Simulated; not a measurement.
# Ca6Pd2, a composed functional: a self-consistent calculation at fixed positions

Program: an electronic-structure code (development build), plane waves with its own PAW datasets. The cell is a known structure type with other elements put in, at an estimated volume. It was generated, and needn't be a real material.

## Input

Lengths are in Å, energies in eV and positions fractional. Keys for the starting density, mixing and convergence are left out.

```yaml
crystal:
  lattice:
    - [5.78970872, 0.0, 0.0]
    - [0.0, 5.78970872, 0.0]
    - [0.0, 0.0, 5.78970872]
  atoms:
    - { symbol: Ca, position: [0.25, 0.0, 0.5] }
    - { symbol: Ca, position: [0.5, 0.75, 0.0] }
    - { symbol: Ca, position: [0.75, 0.0, 0.5] }
    - { symbol: Ca, position: [0.5, 0.25, 0.0] }
    - { symbol: Ca, position: [0.0, 0.5, 0.75] }
    - { symbol: Ca, position: [0.0, 0.5, 0.25] }
    - { symbol: Pd, position: [0.0, 0.0, 0.0] }
    - { symbol: Pd, position: [0.5, 0.5, 0.5] }
kpoints:
  mp_grid: { grid: [3, 3, 3], shift: [0.0, 0.0, 0.0] }
magnetization:
  spin_polarized: false
scf:
  occupations: { method: cold, width: 0.0105 }
  lower_state_search: "off"
hamiltonian:
  pseudopotentials: { kind: paw }
  xc: { exchange: { slater: 0.28, rpbe: 0.72 }, correlation: lyp }
basis:
  ecutwfc: 420
```

## Result

- Free energy: -24666.0898 eV per cell, -3083.2612 eV per atom (its zero depends on the PAW datasets)
- Energy extrapolated to zero smearing: -24666.0894 eV per cell
- Valence electrons: 96
- k-points at the start of the run: 4
- Spin: not polarised

Electrons near each atom are the smooth valence density's integral over a sphere (radii in Å: Ca 1.40, Pd 1.40). The spheres may overlap, only waves up to 11 Å⁻¹ are summed, and the values aren't ionic charges.

| Atom | Electrons |
|---|---|
| Ca 1 | 8.59 |
| Ca 2 | 8.59 |
| Ca 3 | 8.59 |
| Ca 4 | 8.59 |
| Ca 5 | 8.59 |
| Ca 6 | 8.59 |
| Pd 7 | 17.21 |
| Pd 8 | 17.21 |

Long-wave Fourier components of the smooth valence density, as its integral over the cell times exp(-iG·r), in electrons:

| h k l | d, Å | Re | Im |
|---|---|---|---|
| 0 1 1 | 4.094 | 14.5 | 0.00 |
| 0 1 -1 | 4.094 | 14.5 | 0.00 |
| 1 0 1 | 4.094 | 14.5 | 0.00 |
| 1 0 -1 | 4.094 | 14.5 | 0.00 |
| 1 1 0 | 4.094 | 14.5 | 0.00 |
| 1 -1 0 | 4.094 | 14.5 | 0.00 |
| 0 0 2 | 2.895 | 33.4 | 0.00 |
| 0 2 0 | 2.895 | 33.4 | 0.00 |
| 2 0 0 | 2.895 | 33.4 | 0.00 |
| 0 1 2 | 2.589 | 19.7 | 0.00 |
| 0 1 -2 | 2.589 | 19.7 | 0.00 |
| 0 2 1 | 2.589 | -19.7 | 0.00 |
| 0 2 -1 | 2.589 | -19.7 | 0.00 |
| 1 0 2 | 2.589 | -19.7 | 0.00 |

This state isn't known to be the ground state.
